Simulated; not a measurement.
# Rb4F4, HSE06: a self-consistent calculation at fixed positions

Program: an electronic-structure code (development build), plane waves with its own PAW datasets. The cell is a known structure type with other elements put in, at an estimated volume. It was generated, and needn't be a real material.

## Input

Lengths are in Å, energies in eV and positions fractional. Keys for the starting density, mixing and convergence are left out.

```yaml
crystal:
  lattice:
    - [6.837407, 0.0, 0.0]
    - [0.0, 6.156578, 0.0]
    - [0.0, 0.0, 5.813785]
  atoms:
    - { symbol: Rb, position: [0.255, 0.0096, 0.25] }
    - { symbol: Rb, position: [0.745, 0.9904, 0.75] }
    - { symbol: Rb, position: [0.255, 0.4904, 0.75] }
    - { symbol: Rb, position: [0.745, 0.5096, 0.25] }
    - { symbol: F, position: [0.8593, 0.0628, 0.25] }
    - { symbol: F, position: [0.1407, 0.9372, 0.75] }
    - { symbol: F, position: [0.8593, 0.4372, 0.75] }
    - { symbol: F, position: [0.1407, 0.5628, 0.25] }
kpoints:
  mp_grid: { grid: [2, 2, 2], shift: [0, 0, 0] }
magnetization:
  spin_polarized: false
scf:
  occupations: { method: fermi_dirac }
hamiltonian:
  pseudopotentials: { kind: paw }
  xc: hse06
basis:
  ecutwfc: 420
```

## Result

The hybrid ran on the mesh above. Its free energy and density were then corrected to a 3×3×3 mesh, by adding the change that a PBE run showed between the two meshes.

- Free energy: -16319.8145 eV per cell, -2039.9768 eV per atom (its zero depends on the PAW datasets)
- Valence electrons: 64
- k-points at the start of the run: 8
- Spin: not polarised

Electrons near each atom are the smooth valence density's integral over a sphere (radii in Å: Rb 1.40, F 0.96). The spheres may overlap, only waves up to 11 Å⁻¹ are summed, and the values aren't ionic charges.

| Atom | Electrons |
|---|---|
| Rb 1 | 7.44 |
| Rb 2 | 7.44 |
| Rb 3 | 7.44 |
| Rb 4 | 7.44 |
| F 5 | 6.69 |
| F 6 | 6.69 |
| F 7 | 6.69 |
| F 8 | 6.69 |

Long-wave Fourier components of the smooth valence density, as the integral over the cell of the density times exp(-iG·r), in electrons:

| h k l | d, Å | Re | Im |
|---|---|---|---|
| 1 0 0 | 6.837 | 17.1 | 0.00 |
| 1 1 0 | 4.575 | 6.43 | 0.00 |
| 1 -1 0 | 4.575 | -6.43 | 0.00 |
| 1 1 1 | 3.595 | -2.79 | 0.00 |
| 1 1 -1 | 3.595 | 2.79 | 0.00 |
| 1 -1 1 | 3.595 | -2.79 | 0.00 |
| 1 -1 -1 | 3.595 | 2.79 | 0.00 |
| 2 0 0 | 3.419 | -24.4 | 0.00 |
| 0 2 0 | 3.078 | 33.4 | 0.00 |
| 2 1 0 | 2.989 | 8.51 | 0.00 |
| 2 -1 0 | 2.989 | -8.51 | 0.00 |
| 0 0 2 | 2.907 | -38.2 | 0.00 |
| 1 2 0 | 2.807 | 8.87 | 0.00 |
| 1 -2 0 | 2.807 | 8.87 | 0.00 |

This state isn't known to be the ground state.
